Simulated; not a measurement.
# Si2Zn2Na4, LDA: a self-consistent calculation at fixed positions

Program: an electronic-structure code (development build), plane waves with its own PAW datasets. The cell is a known structure type with other elements put in, then strained and with its atoms displaced. It was generated, and needn't be a real material.

## Input

Lengths are in Å, energies in eV and positions fractional. Keys for the starting density, mixing and convergence are left out.

```yaml
crystal:
  lattice:
    - [4.447249, 3.58851, -0.004915]
    - [4.481787, -3.631298, 0.001695]
    - [0.001927, 0.0049, -5.360788]
  atoms:
    - { symbol: Si, position: [0.745098, 0.206678, 0.764125] }
    - { symbol: Si, position: [0.274241, 0.76704, 0.222404] }
    - { symbol: Zn, position: [0.455374, 0.488206, 0.975886] }
    - { symbol: Zn, position: [0.495866, 0.499549, 0.540001] }
    - { symbol: Na, position: [0.298396, 0.026876, 0.764137] }
    - { symbol: Na, position: [0.70167, 0.997729, 0.215004] }
    - { symbol: Na, position: [0.03601, 0.32437, 0.234264] }
    - { symbol: Na, position: [0.968464, 0.661701, 0.791841] }
kpoints:
  mp_grid: { grid: [3, 3, 4], shift: [0.0, 0.5, 0.5] }
magnetization:
  spin_polarized: false
scf:
  occupations: { method: fermi_dirac }
  lower_state_search: "off"
hamiltonian:
  pseudopotentials: { kind: paw }
  xc: lda
basis:
  ecutwfc: 420
```

## Result

- Free energy: -13575.8517 eV per cell, -1696.9815 eV per atom (its zero depends on the PAW datasets)
- Energy extrapolated to zero smearing: -13575.8337 eV per cell
- Valence electrons: 68
- k-points at the start of the run: 18
- Spin: not polarised

Electrons near each atom are the smooth valence density's integral over a sphere (radii in Å: Si 1.40, Zn 1.40, Na 1.40). The spheres may overlap, only waves up to 11 Å⁻¹ are summed, and the values aren't ionic charges.

| Atom | Electrons |
|---|---|
| Si 1 | 3.28 |
| Si 2 | 3.33 |
| Zn 3 | 11.63 |
| Zn 4 | 11.41 |
| Na 5 | 8.33 |
| Na 6 | 8.35 |
| Na 7 | 8.28 |
| Na 8 | 8.30 |

Long-wave Fourier components of the smooth valence density, as its integral over the cell times exp(-iG·r), in electrons:

| h k l | d, Å | Re | Im |
|---|---|---|---|
| 0 1 0 | 5.640 | -12.1 | -2.30 |
| 1 0 0 | 5.588 | -10.6 | -3.39 |
| 0 0 1 | 5.361 | 6.26 | 4.16 |
| 1 1 0 | 4.464 | 8.14 | 4.05 |
| 0 1 -1 | 3.888 | 7.96 | 4.28 |
| 0 1 1 | 3.884 | -6.36 | -3.52 |
| 1 0 1 | 3.872 | 9.27 | -5.20 |
| 1 0 -1 | 3.865 | -5.31 | 2.30 |
| 1 -1 0 | 3.610 | 7.59 | 2.63 |
| 1 1 1 | 3.432 | -1.37 | 6.79 |
| 1 1 -1 | 3.429 | -3.44 | 2.20 |
| 1 -1 1 | 2.997 | 23.2 | 5.03 |
| 1 -1 -1 | 2.992 | -26.3 | -2.22 |
| 0 2 0 | 2.820 | 20.5 | -1.60 |

This state isn't known to be the ground state.
